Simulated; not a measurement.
# Y4Na4O8, PBE: a self-consistent calculation at fixed positions

Program: an electronic-structure code (development build), plane waves with its own PAW datasets. The cell matches entry 2106965 of the Crystallography Open Database, at 0.986 times its volume per atom.

## Input

Lengths are in Å, energies in eV and positions fractional. Keys for the starting density, mixing and convergence are left out.

```yaml
crystal:
  lattice:
    - [-0.069409, 6.558688, 3.293496]
    - [4.901858, 0.0, 3.293496]
    - [5.040675, 0.0, -3.293496]
  atoms:
    - { symbol: "Y", position: [0.624, 0.688, 0.062] }
    - { symbol: "Y", position: [0.376, 0.312, 0.938] }
    - { symbol: Na, position: [0.124, 0.438, 0.312] }
    - { symbol: Na, position: [0.876, 0.562, 0.688] }
    - { symbol: "Y", position: [0.092, 0.954, 0.796] }
    - { symbol: "Y", position: [0.908, 0.046, 0.204] }
    - { symbol: O, position: [0.624, 0.938, 0.272] }
    - { symbol: O, position: [0.624, 0.438, 0.852] }
    - { symbol: O, position: [0.376, 0.062, 0.728] }
    - { symbol: O, position: [0.376, 0.562, 0.148] }
    - { symbol: Na, position: [0.624, 0.188, 0.562] }
    - { symbol: Na, position: [0.376, 0.812, 0.438] }
    - { symbol: O, position: [0.125, 0.1685, 0.0435] }
    - { symbol: O, position: [0.125, 0.7065, 0.5815] }
    - { symbol: O, position: [0.875, 0.8315, 0.9565] }
    - { symbol: O, position: [0.875, 0.2935, 0.4185] }
kpoints:
  mp_grid: { grid: [3, 4, 4], shift: [0.0, 0.0, 0.5] }
magnetization:
  spin_polarized: false
scf:
  occupations: { method: fermi_dirac, width: 0.0798 }
  lower_state_search: "off"
hamiltonian:
  pseudopotentials: { kind: paw }
  xc: pbe
basis:
  ecutwfc: 420
```

## Result

- Free energy: -25904.2970 eV per cell, -1619.0186 eV per atom (its zero depends on the PAW datasets)
- Energy extrapolated to zero smearing: -25904.2970 eV per cell
- Valence electrons: 128
- k-points at the start of the run: 24
- Spin: not polarised

Electrons near each atom are the smooth valence density's integral over a sphere (radii in Å: Y 1.40, Na 1.40, O 0.95). The spheres may overlap, only waves up to 11 Å⁻¹ are summed, and the values aren't ionic charges.

| Atom | Electrons |
|---|---|
| Y 1 | 9.12 |
| Y 2 | 9.12 |
| Na 3 | 8.48 |
| Na 4 | 8.48 |
| Y 5 | 9.14 |
| Y 6 | 9.14 |
| O 7 | 5.68 |
| O 8 | 5.68 |
| O 9 | 5.68 |
| O 10 | 5.68 |
| Na 11 | 8.46 |
| Na 12 | 8.46 |
| O 13 | 5.72 |
| O 14 | 5.72 |
| O 15 | 5.72 |
| O 16 | 5.72 |

Long-wave Fourier components of the smooth valence density, as its integral over the cell times exp(-iG·r), in electrons:

| h k l | d, Å | Re | Im |
|---|---|---|---|
| 1 0 0 | 6.559 | 2.08 | 0.00 |
| 0 0 1 | 5.107 | 5.28 | 0.00 |
| 1 0 -1 | 5.107 | -5.28 | 0.00 |
| 0 1 0 | 5.024 | 3.21 | 0.00 |
| 1 1 0 | 5.024 | 3.21 | 0.00 |
| 1 1 1 | 3.961 | -2.20 | 0.00 |
| 1 -1 -1 | 3.961 | 2.20 | 0.00 |
| 1 0 1 | 3.433 | -2.69 | 0.00 |
| 2 0 -1 | 3.433 | 2.69 | 0.00 |
| 1 -1 0 | 3.408 | 1.39 | 0.00 |
| 2 1 0 | 3.408 | 1.39 | 0.00 |
| 2 0 0 | 3.279 | 5.46 | 0.00 |
| 0 1 -1 | 2.943 | -1.15 | 0.00 |
| 2 1 -1 | 2.943 | 1.15 | 0.00 |

This state isn't known to be the ground state.
